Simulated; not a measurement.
# S8Cu4Cd2Ge2, a composed functional: a self-consistent calculation at fixed positions

Program: an electronic-structure code (development build), plane waves with its own PAW datasets. The cell is a crystal's, with a point defect. It was generated, and needn't be a real material.

## Input

Lengths are in Å, energies in eV and positions fractional. Keys for the starting density, mixing and convergence are left out.

```yaml
crystal:
  lattice:
    - [7.95755, 0.013038, -0.049947]
    - [0.011111, 6.674826, -0.038522]
    - [-0.040902, -0.037017, 6.503814]
  atoms:
    - { symbol: S, position: [0.222334, 0.352977, 0.34974] }
    - { symbol: S, position: [0.277929, 0.617703, 0.842476] }
    - { symbol: S, position: [0.760115, 0.341473, 0.3678] }
    - { symbol: S, position: [0.738131, 0.691445, 0.847725] }
    - { symbol: Cu, position: [0.987005, 0.21058, 0.830712] }
    - { symbol: S, position: [0.494308, 0.787005, 0.321795] }
    - { symbol: Cu, position: [0.261288, 0.305131, 0.006377] }
    - { symbol: Cu, position: [0.19586, 0.695422, 0.458937] }
    - { symbol: Cu, position: [0.731122, 0.328057, 0.00012] }
    - { symbol: S, position: [0.733126, 0.696599, 0.486345] }
    - { symbol: S, position: [0.013402, 0.841092, 0.40426] }
    - { symbol: S, position: [0.492697, 0.163723, 0.855437] }
    - { symbol: Cd, position: [0.012944, 0.860067, 0.992781] }
    - { symbol: Cd, position: [0.492366, 0.148176, 0.503088] }
    - { symbol: Ge, position: [0.994517, 0.174565, 0.485054] }
    - { symbol: Ge, position: [0.517111, 0.803996, 0.016123] }
kpoints:
  mp_grid: { grid: [3, 3, 3], shift: [0.5, 0.0, 0.0] }
magnetization:
  spin_polarized: false
scf:
  occupations: { method: fermi_dirac, width: 0.0209 }
  lower_state_search: "off"
hamiltonian:
  pseudopotentials: { kind: paw }
  xc: { exchange: rpw86, correlation: none }
basis:
  ecutwfc: 420
```

## Result

- Free energy: -58684.8728 eV per cell, -3667.8045 eV per atom (its zero depends on the PAW datasets)
- Energy extrapolated to zero smearing: -58684.8684 eV per cell
- Valence electrons: 192
- k-points at the start of the run: 14
- Spin: not polarised

Electrons near each atom are the smooth valence density's integral over a sphere (radii in Å: S 1.32, Cu 1.40, Cd 1.40, Ge 1.40). The spheres may overlap, only waves up to 11 Å⁻¹ are summed, and the values aren't ionic charges.

| Atom | Electrons |
|---|---|
| S 1 | 5.38 |
| S 2 | 5.26 |
| S 3 | 5.34 |
| S 4 | 5.37 |
| Cu 5 | 18.53 |
| S 6 | 5.63 |
| Cu 7 | 18.59 |
| Cu 8 | 19.15 |
| Cu 9 | 18.37 |
| S 10 | 5.26 |
| S 11 | 6.14 |
| S 12 | 5.44 |
| Cd 13 | 18.66 |
| Cd 14 | 18.76 |
| Ge 15 | 13.12 |
| Ge 16 | 13.28 |

Long-wave Fourier components of the smooth valence density, as the integral over the cell of the density times exp(-iG·r), in electrons:

| h k l | d, Å | Re | Im |
|---|---|---|---|
| 1 0 0 | 7.957 | 14.9 | -11.8 |
| 0 1 0 | 6.675 | 9.84 | -23.6 |
| 0 0 1 | 6.503 | 18.2 | 5.81 |
| 1 1 0 | 5.122 | 15.5 | 0.85 |
| 1 -1 0 | 5.106 | -5.11 | 5.08 |
| 1 0 -1 | 5.067 | 10.3 | 1.85 |
| 1 0 1 | 5.005 | -1.15 | 22.1 |
| 0 1 -1 | 4.685 | -21.4 | -13.9 |
| 0 1 1 | 4.631 | 9.30 | -4.55 |
| 1 1 -1 | 4.057 | -6.82 | -14.9 |
| 1 -1 1 | 4.017 | 17.6 | 10.2 |
| 1 -1 -1 | 4.014 | 33.5 | -1.24 |
| 1 1 1 | 3.991 | 10.1 | -13.7 |
| 2 0 0 | 3.978 | 17.4 | -12.5 |

This state isn't known to be the ground state.
